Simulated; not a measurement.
# Nd2P4Co4, a composed functional: a self-consistent calculation at fixed positions

Program: an electronic-structure code (development build), plane waves with its own PAW datasets. The cell is a slab in vacuum. It was generated, and needn't be a real material.

## Input

Lengths are in Å, energies in eV and positions fractional. Keys for the starting density, mixing and convergence are left out.

```yaml
crystal:
  lattice:
    - [5.410376, 0.0, 0.0]
    - [-2.744561, -4.733824, 0.0]
    - [0.0, 0.0, 16.597379]
  atoms:
    - { symbol: Nd, position: [0.127073, 0.125654, 0.046255] }
    - { symbol: Nd, position: [0.618379, 0.629869, 0.209897] }
    - { symbol: P, position: [0.490514, 0.73862, 0.039381] }
    - { symbol: P, position: [0.98743, 0.243671, 0.213468] }
    - { symbol: P, position: [0.747269, 0.503516, 0.04485] }
    - { symbol: P, position: [0.25065, 7.6e-05, 0.203807] }
    - { symbol: Co, position: [0.118713, 0.63524, 0.132047] }
    - { symbol: Co, position: [0.591501, 0.103784, 0.289412] }
    - { symbol: Co, position: [0.607593, 0.135373, 0.12235] }
    - { symbol: Co, position: [0.110766, 0.628262, 0.28151] }
kpoints:
  mp_grid: { grid: [4, 4, 1], shift: [0.0, 0.0, 0.0] }
magnetization:
  spin_polarized: false
scf:
  occupations: { method: methfessel_paxton, width: 0.0132 }
  lower_state_search: "off"
hamiltonian:
  pseudopotentials: { kind: paw }
  xc: { exchange: pbe, correlation: lyp }
basis:
  ecutwfc: 420
```

## Result

- Free energy: -38181.5472 eV per cell, -3818.1547 eV per atom (its zero depends on the PAW datasets)
- Energy extrapolated to zero smearing: -38181.5473 eV per cell
- Valence electrons: 116
- k-points at the start of the run: 10
- Spin: not polarised

Electrons near each atom are the smooth valence density's integral over a sphere (radii in Å: Nd 1.40, P 1.39, Co 1.39). The spheres may overlap, only waves up to 11 Å⁻¹ are summed, and the values aren't ionic charges.

| Atom | Electrons |
|---|---|
| Nd 1 | 11.62 |
| Nd 2 | 11.66 |
| P 3 | 4.64 |
| P 4 | 5.03 |
| P 5 | 4.82 |
| P 6 | 5.46 |
| Co 7 | 17.33 |
| Co 8 | 16.72 |
| Co 9 | 17.27 |
| Co 10 | 16.87 |

Long-wave Fourier components of the smooth valence density, as its integral over the cell times exp(-iG·r), in electrons:

| h k l | d, Å | Re | Im |
|---|---|---|---|
| 0 0 1 | 16.597 | 44.2 | -85.8 |
| 0 0 2 | 8.299 | -30.7 | -40.2 |
| 0 0 3 | 5.532 | -4.18 | 2.75 |
| 0 1 0 | 4.734 | 1.46 | 2.11 |
| 1 -1 0 | 4.714 | -39.5 | -6.30 |
| 1 0 0 | 4.681 | -2.36 | -2.44 |
| 0 1 1 | 4.552 | 6.58 | -1.39 |
| 0 1 -1 | 4.552 | -2.82 | -3.78 |
| 1 -1 1 | 4.535 | -7.27 | 35.2 |
| 1 -1 -1 | 4.535 | 2.80 | -39.9 |
| 1 0 1 | 4.505 | 1.71 | 0.48 |
| 1 0 -1 | 4.505 | 2.07 | -6.49 |
| 0 0 4 | 4.149 | 3.77 | -21.4 |
| 0 1 2 | 4.112 | 5.48 | -7.92 |

This state isn't known to be the ground state.
